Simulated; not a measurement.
# Fe4As2O10, a composed functional: a self-consistent calculation at fixed positions

Program: an electronic-structure code (development build), plane waves with its own PAW datasets. The cell is a known structure type with other elements put in, at an estimated volume. It was generated, and needn't be a real material.

## Input

Lengths are in Å, energies in eV and positions fractional. Keys for the starting density, mixing and convergence are left out.

```yaml
crystal:
  lattice:
    - [5.7217053, 0.0, 0.0]
    - [1.50399371, 6.41232423, 0.0]
    - [-0.22244954, -1.39260252, 5.36068873]
  atoms:
    - { symbol: Fe, position: [0.7499, 0.5008, 0.3925] }
    - { symbol: Fe, position: [0.2501, 0.4992, 0.6075] }
    - { symbol: Fe, position: [0.2647, 0.1869, 0.0214] }
    - { symbol: Fe, position: [0.7353, 0.8131, 0.9786] }
    - { symbol: As, position: [0.7518, 0.276, 0.8316] }
    - { symbol: As, position: [0.2482, 0.724, 0.1684] }
    - { symbol: O, position: [0.032, 0.14, 0.764] }
    - { symbol: O, position: [0.968, 0.86, 0.236] }
    - { symbol: O, position: [0.612, 0.125, 0.942] }
    - { symbol: O, position: [0.388, 0.875, 0.058] }
    - { symbol: O, position: [0.614, 0.333, 0.581] }
    - { symbol: O, position: [0.386, 0.667, 0.419] }
    - { symbol: O, position: [0.253, 0.498, 0.956] }
    - { symbol: O, position: [0.747, 0.502, 0.044] }
    - { symbol: O, position: [0.112, 0.302, 0.353] }
    - { symbol: O, position: [0.888, 0.698, 0.647] }
kpoints:
  mp_grid: { grid: [3, 3, 4], shift: [0.0, 0.0, 0.5] }
magnetization:
  spin_polarized: false
scf:
  occupations: { method: fermi_dirac }
  lower_state_search: "off"
hamiltonian:
  pseudopotentials: { kind: paw }
  xc: { exchange: b88, correlation: vwn5 }
basis:
  ecutwfc: 420
```

## Result

- Free energy: -33624.8542 eV per cell, -2101.5534 eV per atom (its zero depends on the PAW datasets)
- Energy extrapolated to zero smearing: -33624.6042 eV per cell
- Valence electrons: 154
- k-points at the start of the run: 18
- Spin: not polarised

Electrons near each atom are the smooth valence density's integral over a sphere (radii in Å: Fe 1.40, As 1.40, O 0.95). The spheres may overlap, only waves up to 11 Å⁻¹ are summed, and the values aren't ionic charges.

| Atom | Electrons |
|---|---|
| Fe 1 | 15.87 |
| Fe 2 | 15.87 |
| Fe 3 | 15.86 |
| Fe 4 | 15.86 |
| As 5 | 17.40 |
| As 6 | 17.40 |
| O 7 | 5.83 |
| O 8 | 5.83 |
| O 9 | 5.89 |
| O 10 | 5.89 |
| O 11 | 5.86 |
| O 12 | 5.86 |
| O 13 | 5.92 |
| O 14 | 5.92 |
| O 15 | 5.56 |
| O 16 | 5.56 |

Long-wave Fourier components of the smooth valence density, as its integral over the cell times exp(-iG·r), in electrons:

| h k l | d, Å | Re | Im |
|---|---|---|---|
| 0 1 0 | 6.206 | -27.3 | 0.00 |
| 1 0 0 | 5.569 | 0.19 | 0.00 |
| 0 0 1 | 5.361 | 23.8 | 0.00 |
| 1 1 0 | 4.707 | 3.05 | 0.00 |
| 0 1 -1 | 4.681 | 8.77 | 0.00 |
| 1 0 1 | 3.899 | -19.8 | 0.00 |
| 1 1 -1 | 3.890 | 0.17 | 0.00 |
| 1 0 -1 | 3.826 | 6.28 | 0.00 |
| 1 -1 0 | 3.746 | 0.58 | 0.00 |
| 0 1 1 | 3.630 | 53.3 | 0.00 |
| 1 -1 1 | 3.339 | -8.09 | 0.00 |
| 1 1 1 | 3.265 | -31.2 | 0.00 |
| 0 2 0 | 3.103 | -16.4 | 0.00 |
| 0 2 -1 | 3.037 | -30.7 | 0.00 |

This state isn't known to be the ground state.
